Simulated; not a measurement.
# Si2Be2Na, PBE with spin-orbit coupling: a self-consistent calculation at fixed positions

Program: an electronic-structure code (development build), plane waves with its own PAW datasets. The cell is a known structure type with other elements put in, at an estimated volume, with no exact symmetry. It was generated, and needn't be a real material.

## Input

Lengths are in Å, energies in eV and positions fractional. Keys for the starting density, mixing and convergence are left out.

```yaml
crystal:
  lattice:
    - [0.01869406, 3.88505644, 0.08002421]
    - [3.7209934, 0.01869406, -0.05213691]
    - [1.93984192, 1.84443768, -5.07151407]
  atoms:
    - { symbol: Si, position: [0.406695, 0.381914, 0.210905] }
    - { symbol: Si, position: [0.63029, 0.641214, 0.781229] }
    - { symbol: Be, position: [0.786341, 0.271087, 0.492931] }
    - { symbol: Be, position: [0.283014, 0.741066, 0.476411] }
    - { symbol: Na, position: [0.998906, 0.931152, 0.007974] }
kpoints:
  mp_grid: { grid: [5, 5, 4], shift: [0.0, 0.5, 0.5] }
magnetization:
  noncollinear: true
  spin_orbit: true
scf:
  occupations: { method: fermi_dirac }
hamiltonian:
  pseudopotentials: { kind: paw_fr }
  xc: pbe
basis:
  ecutwfc: 420
```

## Result

- Free energy: -2942.5730 eV per cell, -588.5146 eV per atom (its zero depends on the PAW datasets)
- Energy extrapolated to zero smearing: -2942.5576 eV per cell
- Valence electrons: 21
- k-points at the start of the run: 50
- Spin: spinor wavefunctions, with every site's spin moment under 0.01 μB

Electrons near each atom are the smooth valence density's integral over a sphere (radii in Å: Si 1.40, Be 1.31, Na 1.40). The spheres may overlap, only waves up to 11 Å⁻¹ are summed, and the values aren't ionic charges.

| Atom | Electrons |
|---|---|
| Si 1 | 3.61 |
| Si 2 | 3.51 |
| Be 3 | 1.85 |
| Be 4 | 1.86 |
| Na 5 | 8.51 |

Long-wave Fourier components of the smooth valence density, as its integral over the cell times exp(-iG·r), in electrons:

| h k l | d, Å | Re | Im |
|---|---|---|---|
| 0 0 1 | 5.081 | 6.38 | -0.62 |
| 1 0 0 | 3.678 | 4.53 | 0.35 |
| 1 0 1 | 3.577 | 4.37 | -0.04 |
| 0 1 1 | 3.525 | 4.04 | 2.82 |
| 0 1 0 | 3.462 | 4.12 | 3.12 |
| 1 1 1 | 2.700 | 6.53 | 2.28 |
| 1 -1 0 | 2.672 | 6.42 | -2.50 |
| 1 0 -1 | 2.607 | 6.91 | 0.25 |
| 0 0 2 | 2.540 | 5.57 | -0.55 |
| 0 1 2 | 2.540 | 6.04 | 1.98 |
| 1 0 2 | 2.501 | 6.62 | -0.58 |
| 0 1 -1 | 2.470 | 5.91 | 2.75 |
| 1 -1 -1 | 2.414 | 6.35 | -2.35 |
| 1 1 0 | 2.393 | 5.89 | 2.41 |

This state isn't known to be the ground state.
